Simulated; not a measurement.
# I2Bi2O2, r2SCAN: a self-consistent calculation at fixed positions

Program: an electronic-structure code (development build), plane waves with its own PAW datasets. The cell is a known structure type with other elements put in, then strained and with its atoms displaced. It was generated, and needn't be a real material.

## Input

Lengths are in Å, energies in eV and positions fractional. Keys for the starting density, mixing and convergence are left out.

```yaml
crystal:
  lattice:
    - [4.055624, -0.02941, -0.0589]
    - [-0.02941, 4.087812, 0.07075]
    - [-0.135157, 0.16235, 9.199432]
  atoms:
    - { symbol: I, position: [0.224318, 0.309735, 0.647803] }
    - { symbol: I, position: [0.689042, 0.713504, 0.37699] }
    - { symbol: Bi, position: [0.232704, 0.236809, 0.208516] }
    - { symbol: Bi, position: [0.753327, 0.878928, 0.794253] }
    - { symbol: O, position: [0.716404, 0.213761, 0.017947] }
    - { symbol: O, position: [0.215476, 0.716052, 0.011966] }
kpoints:
  mp_grid: { grid: [5, 5, 2], shift: [0.5, 0.0, 0.5] }
magnetization:
  spin_polarized: false
scf:
  occupations: { method: cold, width: 0.0475 }
  lower_state_search: "off"
hamiltonian:
  pseudopotentials: { kind: paw }
  xc: r2scan
basis:
  ecutwfc: 500
```

## Result

- Free energy: -41010.5451 eV per cell, -6835.0908 eV per atom (its zero depends on the PAW datasets)
- Energy extrapolated to zero smearing: -41010.5451 eV per cell
- Valence electrons: 76
- k-points at the start of the run: 25
- Spin: not polarised

Electrons near each atom are the smooth valence density's integral over a sphere (radii in Å: I 1.40, Bi 1.40, O 0.95). The spheres may overlap, only waves up to 11 Å⁻¹ are summed, and the values aren't ionic charges.

| Atom | Electrons |
|---|---|
| I 1 | 15.16 |
| I 2 | 15.15 |
| Bi 3 | 12.44 |
| Bi 4 | 12.51 |
| O 5 | 5.38 |
| O 6 | 5.36 |

Long-wave Fourier components of the smooth valence density, as its integral over the cell times exp(-iG·r), in electrons:

| h k l | d, Å | Re | Im |
|---|---|---|---|
| 0 0 1 | 9.192 | -1.77 | 0.42 |
| 0 0 2 | 4.596 | -11.2 | -1.13 |
| 0 1 0 | 4.086 | 0.78 | -2.44 |
| 1 0 0 | 4.054 | -1.35 | -0.63 |
| 0 1 1 | 3.782 | 8.07 | 1.94 |
| 1 0 -1 | 3.749 | 3.30 | -4.58 |
| 0 1 -1 | 3.686 | 5.18 | -6.35 |
| 1 0 1 | 3.670 | 1.51 | 3.12 |
| 0 1 2 | 3.107 | -31.1 | 9.19 |
| 1 0 -2 | 3.085 | 25.7 | 8.98 |
| 0 0 3 | 3.064 | 14.1 | -6.25 |
| 0 1 -2 | 3.002 | 21.4 | 1.45 |
| 1 0 2 | 2.998 | -27.9 | -2.51 |
| 1 -1 0 | 2.898 | 22.3 | 12.1 |

This state isn't known to be the ground state.
